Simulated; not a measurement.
# V2Br6Rb2, LDA +U: a self-consistent calculation at fixed positions

Program: an electronic-structure code (development build), plane waves with its own PAW datasets. The cell is a known structure type with other elements put in, at an estimated volume. It was generated, and needn't be a real material.

## Input

Lengths are in Å, energies in eV and positions fractional. Keys for the starting density, mixing and convergence are left out.

```yaml
crystal:
  lattice:
    - [0.0, 5.43653559, 5.43653559]
    - [5.43653559, 0.0, 5.43653559]
    - [5.43653559, 5.43653559, 0.0]
  atoms:
    - { symbol: V, position: [0.0, 0.0, 0.0], spin: 3.0 }
    - { symbol: V, position: [0.5, 0.5, 0.5], spin: -3.0 }
    - { symbol: Br, position: [0.75, 0.25, 0.25] }
    - { symbol: Br, position: [0.25, 0.75, 0.75] }
    - { symbol: Br, position: [0.25, 0.75, 0.25] }
    - { symbol: Br, position: [0.75, 0.25, 0.75] }
    - { symbol: Br, position: [0.25, 0.25, 0.75] }
    - { symbol: Br, position: [0.75, 0.75, 0.25] }
    - { symbol: Rb, position: [0.25, 0.25, 0.25] }
    - { symbol: Rb, position: [0.75, 0.75, 0.75] }
kpoints:
  mp_grid: { grid: [3, 3, 3], shift: [0.0, 0.0, 0.0] }
magnetization:
  spin_polarized: true
scf:
  occupations: { method: gaussian, width: 0.0944 }
hamiltonian:
  pseudopotentials: { kind: paw }
  xc: lda
  hubbard:
    projectors: all-electron-ortho-atomic
    sites: [{ species: V, l: d, u_eff: 5.93 }]
basis:
  ecutwfc: 420
```

## Result

- Free energy: -28231.7670 eV per cell, -2823.1767 eV per atom (its zero depends on the PAW datasets)
- Energy extrapolated to zero smearing: -28231.7670 eV per cell
- Valence electrons: 86
- k-points at the start of the run: 4
- Spin: collinear
- Total spin moment of the cell: about 0.0 μB

Electrons near each atom are the smooth valence density's integral over a sphere (radii in Å: V 1.40, Br 1.40, Rb 1.40). The spheres may overlap, only waves up to 11 Å⁻¹ are summed, and the values aren't ionic charges. The spin moments are the program's own, from other spheres that don't overlap.

| Atom | Electrons | Spin moment, μB |
|---|---|---|
| V 1 | 11.63 | 2.67 |
| V 2 | 11.63 | -2.67 |
| Br 3 | 6.10 | 0.00 |
| Br 4 | 6.10 | 0.00 |
| Br 5 | 6.10 | 0.00 |
| Br 6 | 6.10 | 0.00 |
| Br 7 | 6.10 | 0.00 |
| Br 8 | 6.10 | 0.00 |
| Rb 9 | 7.41 | 0.00 |
| Rb 10 | 7.41 | 0.00 |

Long-wave Fourier components of the smooth valence density, as its integral over the cell times exp(-iG·r), in electrons:

| h k l | d, Å | Re | Im |
|---|---|---|---|
| 0 1 1 | 5.436 | 19.1 | 0.00 |
| 1 0 1 | 5.436 | 19.1 | 0.00 |
| 1 1 0 | 5.436 | 19.1 | 0.00 |
| 1 -1 0 | 3.844 | 21.4 | 0.00 |
| 0 1 -1 | 3.844 | 21.4 | 0.00 |
| 1 0 -1 | 3.844 | 21.4 | 0.00 |
| 1 1 2 | 3.844 | 21.4 | 0.00 |
| 1 2 1 | 3.844 | 21.4 | 0.00 |
| 2 1 1 | 3.844 | 21.4 | 0.00 |
| 0 2 0 | 3.139 | -10.4 | 0.00 |
| 2 0 0 | 3.139 | -10.4 | 0.00 |
| 2 2 2 | 3.139 | -10.4 | 0.00 |
| 0 0 2 | 3.139 | -10.4 | 0.00 |
| 0 2 2 | 2.718 | 36.6 | 0.00 |

This state isn't known to be the ground state.
